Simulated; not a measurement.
# GaHGeCa, PBE0 with spin-orbit coupling: a self-consistent calculation at fixed positions

Program: an electronic-structure code (development build), plane waves with its own PAW datasets. The cell is strained, with displaced atoms. It was generated, and needn't be a real material.

## Input

Lengths are in Å, energies in eV and positions fractional. Keys for the starting density, mixing and convergence are left out.

```yaml
crystal:
  lattice:
    - [2.109138, 3.512251, 0.055608]
    - [-2.070269, 3.48981, 0.043648]
    - [0.01383, 0.06626, 4.942421]
  atoms:
    - { symbol: Ga, position: [0.62659, 0.681457, 0.581765] }
    - { symbol: H, position: [0.689812, 0.633805, 0.941966] }
    - { symbol: Ge, position: [0.35908, 0.316273, 0.397598] }
    - { symbol: Ca, position: [0.019474, 0.006681, 0.996217] }
kpoints:
  mp_grid: { grid: [3, 3, 2], shift: [0, 0, 0] }
magnetization:
  noncollinear: true
  spin_orbit: true
scf:
  occupations: { method: fermi_dirac }
hamiltonian:
  pseudopotentials: { kind: paw_fr }
  xc: pbe0
basis:
  ecutwfc: 420
```

## Result

The hybrid ran on the mesh above. Its free energy and density were then corrected to a 5×5×4 mesh, by adding the change that a PBE run showed between the two meshes.

- Free energy: -9913.2155 eV per cell, -2478.3039 eV per atom (its zero depends on the PAW datasets)
- Valence electrons: 38
- k-points at the start of the run: 10
- Spin: spinor wavefunctions, with every site's spin moment under 0.01 μB

Electrons near each atom are the smooth valence density's integral over a sphere (radii in Å: Ga 1.40, H 0.66, Ge 1.40, Ca 1.40). The spheres may overlap, only waves up to 11 Å⁻¹ are summed, and the values aren't ionic charges.

| Atom | Electrons |
|---|---|
| Ga 1 | 12.16 |
| H 2 | 0.66 |
| Ge 3 | 13.02 |
| Ca 4 | 8.42 |

Long-wave Fourier components of the smooth valence density, as its integral over the cell times exp(-iG·r), in electrons:

| h k l | d, Å | Re | Im |
|---|---|---|---|
| 0 0 1 | 4.941 | -10.9 | -1.28 |
| 1 0 0 | 3.606 | -7.72 | -1.24 |
| 0 1 0 | 3.571 | -2.68 | -0.48 |
| 1 1 0 | 3.500 | -2.48 | -1.46 |
| 1 0 1 | 2.939 | 7.69 | 0.87 |
| 0 1 1 | 2.907 | 1.89 | 0.59 |
| 1 1 1 | 2.894 | 20.6 | 0.06 |
| 1 0 -1 | 2.887 | 23.0 | -0.30 |
| 0 1 -1 | 2.882 | 20.5 | -0.31 |
| 1 1 -1 | 2.820 | 1.72 | -1.97 |
| 0 0 2 | 2.470 | 11.7 | 1.85 |
| 1 -1 0 | 2.090 | 18.2 | -0.05 |
| 1 0 2 | 2.056 | 9.23 | 0.73 |
| 2 1 0 | 2.047 | 17.7 | 0.15 |

This state isn't known to be the ground state.
